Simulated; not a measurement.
# CuBe15S16, PBE: a self-consistent calculation at fixed positions

Program: an electronic-structure code (development build), plane waves with its own PAW datasets. The cell is a crystal's, with a point defect. It was generated, and needn't be a real material.

## Input

Lengths are in Å, energies in eV and positions fractional. Keys for the starting density, mixing and convergence are left out.

```yaml
crystal:
  lattice:
    - [-4.87271184, 4.87271184, 4.87271184]
    - [4.87271184, -4.87271184, 4.87271184]
    - [4.87271184, 4.87271184, -4.87271184]
  atoms:
    - { symbol: Cu, position: [0.0, 0.0, 0.0], spin: 2.0 }
    - { symbol: Be, position: [0.0, 0.25, 0.75] }
    - { symbol: Be, position: [0.0, 0.5, 0.5] }
    - { symbol: Be, position: [0.0, 0.75, 0.25] }
    - { symbol: Be, position: [0.25, 0.0, 0.75] }
    - { symbol: Be, position: [0.25, 0.25, 0.5] }
    - { symbol: Be, position: [0.25, 0.5, 0.25] }
    - { symbol: Be, position: [0.25, 0.75, 0.0] }
    - { symbol: Be, position: [0.5, 0.0, 0.5] }
    - { symbol: Be, position: [0.5, 0.25, 0.25] }
    - { symbol: Be, position: [0.5, 0.5, 0.0] }
    - { symbol: Be, position: [0.5, 0.75, 0.75] }
    - { symbol: Be, position: [0.75, 0.0, 0.25] }
    - { symbol: Be, position: [0.75, 0.25, 0.0] }
    - { symbol: Be, position: [0.75, 0.5, 0.75] }
    - { symbol: Be, position: [0.75, 0.75, 0.5] }
    - { symbol: S, position: [0.25, 0.25, 0.25] }
    - { symbol: S, position: [0.25, 0.5, 0.0] }
    - { symbol: S, position: [0.25, 0.75, 0.75] }
    - { symbol: S, position: [0.25, 0.0, 0.5] }
    - { symbol: S, position: [0.5, 0.25, 0.0] }
    - { symbol: S, position: [0.5, 0.5, 0.75] }
    - { symbol: S, position: [0.5, 0.75, 0.5] }
    - { symbol: S, position: [0.5, 0.0, 0.25] }
    - { symbol: S, position: [0.75, 0.25, 0.75] }
    - { symbol: S, position: [0.75, 0.5, 0.5] }
    - { symbol: S, position: [0.75, 0.75, 0.25] }
    - { symbol: S, position: [0.75, 0.0, 0.0] }
    - { symbol: S, position: [0.0, 0.25, 0.5] }
    - { symbol: S, position: [0.0, 0.5, 0.25] }
    - { symbol: S, position: [0.0, 0.75, 0.0] }
    - { symbol: S, position: [0.0, 0.0, 0.75] }
kpoints:
  mp_grid: { grid: [3, 3, 3], shift: [0.0, 0.0, 0.0] }
magnetization:
  spin_polarized: true
scf:
  occupations: { method: fermi_dirac }
hamiltonian:
  pseudopotentials: { kind: paw }
  xc: pbe
basis:
  ecutwfc: 420
total_charge: 1
```

## Result

- Free energy: -22486.6466 eV per cell, -702.7077 eV per atom (its zero depends on the PAW datasets)
- Energy extrapolated to zero smearing: -22486.5234 eV per cell
- Valence electrons: 144
- k-points at the start of the run: 4
- Spin: collinear, with every site's spin moment under 0.01 μB

Electrons near each atom are the smooth valence density's integral over a sphere (radii in Å: Cu 1.40, Be 1.31, S 1.32). The spheres may overlap, only waves up to 11 Å⁻¹ are summed, and the values aren't ionic charges.

| Atom | Electrons |
|---|---|
| Cu 1 | 19.46 |
| Be 2 | 2.35 |
| Be 3 | 2.35 |
| Be 4 | 2.35 |
| Be 5 | 2.35 |
| Be 6 | 2.35 |
| Be 7 | 2.35 |
| Be 8 | 2.35 |
| Be 9 | 2.35 |
| Be 10 | 2.35 |
| Be 11 | 2.35 |
| Be 12 | 2.35 |
| Be 13 | 2.35 |
| Be 14 | 2.35 |
| Be 15 | 2.35 |
| Be 16 | 2.35 |
| S 17 | 5.61 |
| S 18 | 5.54 |
| S 19 | 5.54 |
| S 20 | 5.54 |
| S 21 | 5.54 |
| S 22 | 5.54 |
| S 23 | 5.54 |
| S 24 | 5.54 |
| S 25 | 5.54 |
| S 26 | 5.54 |
| S 27 | 5.54 |
| S 28 | 5.61 |
| S 29 | 5.54 |
| S 30 | 5.54 |
| S 31 | 5.61 |
| S 32 | 5.61 |

Long-wave Fourier components of the smooth valence density, as its integral over the cell times exp(-iG·r), in electrons:

| h k l | d, Å | Re | Im |
|---|---|---|---|
| 0 0 1 | 6.891 | 16.3 | 0.00 |
| 0 1 0 | 6.891 | 16.3 | 0.00 |
| 0 1 -1 | 6.891 | 16.3 | 0.00 |
| 1 0 0 | 6.891 | 16.3 | 0.00 |
| 1 0 -1 | 6.891 | 16.3 | 0.00 |
| 1 -1 0 | 6.891 | 16.3 | 0.00 |
| 1 1 -1 | 4.873 | 15.7 | 0.00 |
| 1 -1 1 | 4.873 | 15.7 | 0.00 |
| 1 -1 -1 | 4.873 | 15.7 | 0.00 |
| 0 1 1 | 3.979 | 15.1 | -0.05 |
| 0 1 -2 | 3.979 | 15.1 | -0.05 |
| 0 2 -1 | 3.979 | 15.1 | 0.05 |
| 1 0 1 | 3.979 | 15.1 | -0.05 |
| 1 0 -2 | 3.979 | 15.1 | -0.05 |

This state isn't known to be the ground state.
